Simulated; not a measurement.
# Ag2Ti2Rb2S6, PBE: a self-consistent calculation at fixed positions

Program: an electronic-structure code (development build), plane waves with its own PAW datasets. The cell is a known structure type with other elements put in, then strained and with its atoms displaced. It was generated, and needn't be a real material.

## Input

Lengths are in Å, energies in eV and positions fractional. Keys for the starting density, mixing and convergence are left out.

```yaml
crystal:
  lattice:
    - [3.926416, -0.034595, 0.057524]
    - [2.024539, -6.941459, 0.053224]
    - [-0.147473, 0.035374, -10.142145]
  atoms:
    - { symbol: Ag, position: [0.41078, 0.081951, 0.254463] }
    - { symbol: Ag, position: [0.555578, 0.939153, 0.731717] }
    - { symbol: Ti, position: [0.980138, 0.016826, 0.495565] }
    - { symbol: Ti, position: [0.012197, 0.055466, 0.026088] }
    - { symbol: Rb, position: [0.741933, 0.547578, 0.258192] }
    - { symbol: Rb, position: [0.222091, 0.4633, 0.771667] }
    - { symbol: S, position: [0.034663, 0.866049, 0.25738] }
    - { symbol: S, position: [0.94197, 0.120799, 0.74577] }
    - { symbol: S, position: [0.354681, 0.287126, 0.458831] }
    - { symbol: S, position: [0.674133, 0.746453, 0.951342] }
    - { symbol: S, position: [0.67125, 0.693931, 0.550588] }
    - { symbol: S, position: [0.374876, 0.243271, 0.040334] }
kpoints:
  mp_grid: { grid: [5, 3, 2], shift: [0.5, 0.5, 0.5] }
magnetization:
  spin_polarized: false
scf:
  occupations: { method: fermi_dirac }
  lower_state_search: "off"
hamiltonian:
  pseudopotentials: { kind: paw }
  xc: pbe
basis:
  ecutwfc: 420
```

## Result

- Free energy: -32135.3194 eV per cell, -2677.9433 eV per atom (its zero depends on the PAW datasets)
- Energy extrapolated to zero smearing: -32135.2511 eV per cell
- Valence electrons: 116
- k-points at the start of the run: 15
- Spin: not polarised

Electrons near each atom are the smooth valence density's integral over a sphere (radii in Å: Ag 1.40, Ti 1.40, Rb 1.40, S 1.32). The spheres may overlap, only waves up to 11 Å⁻¹ are summed, and the values aren't ionic charges.

| Atom | Electrons |
|---|---|
| Ag 1 | 18.26 |
| Ag 2 | 18.29 |
| Ti 3 | 10.41 |
| Ti 4 | 10.70 |
| Rb 5 | 7.52 |
| Rb 6 | 7.51 |
| S 7 | 5.38 |
| S 8 | 5.46 |
| S 9 | 5.21 |
| S 10 | 5.14 |
| S 11 | 5.15 |
| S 12 | 5.46 |

Long-wave Fourier components of the smooth valence density, as its integral over the cell times exp(-iG·r), in electrons:

| h k l | d, Å | Re | Im |
|---|---|---|---|
| 0 0 1 | 10.139 | -2.47 | -1.66 |
| 0 1 0 | 6.923 | 41.5 | -6.01 |
| 0 1 -1 | 5.735 | 8.90 | -1.86 |
| 0 1 1 | 5.700 | -10.6 | -4.01 |
| 0 0 2 | 5.069 | -19.7 | -2.76 |
| 0 1 -2 | 4.103 | -7.04 | 3.48 |
| 0 1 2 | 4.077 | -6.13 | -9.25 |
| 1 1 0 | 3.793 | -20.7 | -3.24 |
| 1 0 0 | 3.759 | -9.80 | -0.79 |
| 1 1 -1 | 3.588 | 4.15 | 0.08 |
| 1 0 -1 | 3.555 | 8.81 | -1.03 |
| 1 1 1 | 3.518 | -4.76 | -4.15 |
| 1 0 1 | 3.495 | -5.93 | -4.20 |
| 0 2 0 | 3.462 | 27.1 | -10.8 |

This state isn't known to be the ground state.
